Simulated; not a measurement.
# F6Rb2KTi, a composed functional: a self-consistent calculation at fixed positions

Program: an electronic-structure code (development build), plane waves with its own PAW datasets. The cell is a known structure type with other elements put in, at an estimated volume. It was generated, and needn't be a real material.

## Input

Lengths are in Å, energies in eV and positions fractional. Keys for the starting density, mixing and convergence are left out.

```yaml
crystal:
  lattice:
    - [0.0, 4.48367124, 4.48367124]
    - [4.48367124, 0.0, 4.48367124]
    - [4.48367124, 4.48367124, 0.0]
  atoms:
    - { symbol: F, position: [0.78, 0.22, 0.22] }
    - { symbol: F, position: [0.22, 0.78, 0.22] }
    - { symbol: F, position: [0.22, 0.78, 0.78] }
    - { symbol: F, position: [0.78, 0.22, 0.78] }
    - { symbol: F, position: [0.22, 0.22, 0.78] }
    - { symbol: F, position: [0.78, 0.78, 0.22] }
    - { symbol: Rb, position: [0.25, 0.25, 0.25] }
    - { symbol: Rb, position: [0.75, 0.75, 0.75] }
    - { symbol: K, position: [0.5, 0.5, 0.5] }
    - { symbol: Ti, position: [0.0, 0.0, 0.0] }
kpoints:
  mp_grid: { grid: [4, 4, 4], shift: [0.0, 0.0, 0.0] }
magnetization:
  spin_polarized: false
scf:
  occupations: { method: fermi_dirac }
  lower_state_search: "off"
hamiltonian:
  pseudopotentials: { kind: paw }
  xc: { exchange: slater, correlation: none }
basis:
  ecutwfc: 420
```

## Result

- Free energy: -14683.6117 eV per cell, -1468.3612 eV per atom (its zero depends on the PAW datasets)
- Energy extrapolated to zero smearing: -14683.4802 eV per cell
- Valence electrons: 81
- k-points at the start of the run: 8
- Spin: not polarised

Electrons near each atom are the smooth valence density's integral over a sphere (radii in Å: F 0.96, Rb 1.40, K 1.40, Ti 1.40). The spheres may overlap, only waves up to 11 Å⁻¹ are summed, and the values aren't ionic charges.

| Atom | Electrons |
|---|---|
| F 1 | 6.66 |
| F 2 | 6.66 |
| F 3 | 6.66 |
| F 4 | 6.66 |
| F 5 | 6.66 |
| F 6 | 6.66 |
| Rb 7 | 7.40 |
| Rb 8 | 7.40 |
| K 9 | 7.93 |
| Ti 10 | 11.69 |

Long-wave Fourier components of the smooth valence density, as its integral over the cell times exp(-iG·r), in electrons:

| h k l | d, Å | Re | Im |
|---|---|---|---|
| 0 0 1 | 5.177 | 9.90 | 0.00 |
| 0 1 0 | 5.177 | 9.90 | 0.00 |
| 1 0 0 | 5.177 | 9.90 | 0.00 |
| 1 1 1 | 5.177 | 9.90 | 0.00 |
| 0 1 1 | 4.484 | 17.3 | 0.00 |
| 1 0 1 | 4.484 | 17.3 | 0.00 |
| 1 1 0 | 4.484 | 17.3 | 0.00 |
| 0 1 -1 | 3.170 | 11.9 | 0.00 |
| 1 0 -1 | 3.170 | 11.9 | 0.00 |
| 1 1 2 | 3.170 | 11.9 | 0.00 |
| 1 -1 0 | 3.170 | 11.9 | 0.00 |
| 1 2 1 | 3.170 | 11.9 | 0.00 |
| 2 1 1 | 3.170 | 11.9 | 0.00 |
| 0 1 2 | 2.704 | 0.40 | 0.00 |

This state isn't known to be the ground state.
